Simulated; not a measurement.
# Ga2CaSb2, a composed functional: a self-consistent calculation at fixed positions

Program: an electronic-structure code (development build), plane waves with its own PAW datasets. The cell is a known structure type with other elements put in, at an estimated volume. It was generated, and needn't be a real material.

## Input

Lengths are in Å, energies in eV and positions fractional. Keys for the starting density, mixing and convergence are left out.

```yaml
crystal:
  lattice:
    - [0.0, 4.674952, 0.0]
    - [4.674952, 0.0, 0.0]
    - [2.337476, 2.337476, -6.018536]
  atoms:
    - { symbol: Ga, position: [0.38767, 0.38767, 0.22466] }
    - { symbol: Ga, position: [0.61233, 0.61233, 0.77534] }
    - { symbol: Ca, position: [0.0, 0.0, 0.0] }
    - { symbol: Sb, position: [0.75, 0.25, 0.5] }
    - { symbol: Sb, position: [0.25, 0.75, 0.5] }
kpoints:
  mp_grid: { grid: [4, 4, 3], shift: [0.0, 0.0, 0.5] }
magnetization:
  spin_polarized: false
scf:
  occupations: { method: gaussian, width: 0.0125 }
  lower_state_search: "off"
hamiltonian:
  pseudopotentials: { kind: paw }
  xc: { exchange: rpw86, correlation: none }
basis:
  ecutwfc: 420
```

## Result

- Free energy: -22278.0013 eV per cell, -4455.6003 eV per atom (its zero depends on the PAW datasets)
- Energy extrapolated to zero smearing: -22278.0010 eV per cell
- Valence electrons: 66
- k-points at the start of the run: 17
- Spin: not polarised

Electrons near each atom are the smooth valence density's integral over a sphere (radii in Å: Ga 1.40, Ca 1.40, Sb 1.40). The spheres may overlap, only waves up to 11 Å⁻¹ are summed, and the values aren't ionic charges.

| Atom | Electrons |
|---|---|
| Ga 1 | 12.02 |
| Ga 2 | 12.02 |
| Ca 3 | 8.32 |
| Sb 4 | 13.14 |
| Sb 5 | 13.14 |

Long-wave Fourier components of the smooth valence density, as its integral over the cell times exp(-iG·r), in electrons:

| h k l | d, Å | Re | Im |
|---|---|---|---|
| 0 0 1 | 6.019 | -13.8 | 0.00 |
| 0 1 0 | 4.358 | -9.29 | 0.00 |
| 0 1 1 | 4.358 | -9.28 | 0.00 |
| 1 0 0 | 4.358 | -9.29 | 0.00 |
| 1 0 1 | 4.358 | -9.28 | 0.00 |
| 1 1 1 | 3.306 | 5.86 | 0.00 |
| 1 -1 0 | 3.306 | 5.87 | 0.00 |
| 0 1 2 | 3.045 | 15.2 | 0.00 |
| 0 1 -1 | 3.045 | 15.1 | 0.00 |
| 1 0 2 | 3.045 | 15.2 | 0.00 |
| 1 0 -1 | 3.045 | 15.1 | 0.00 |
| 0 0 2 | 3.009 | 5.97 | 0.00 |
| 1 1 0 | 2.897 | 25.5 | 0.00 |
| 1 1 2 | 2.897 | 25.5 | 0.00 |

This state isn't known to be the ground state.
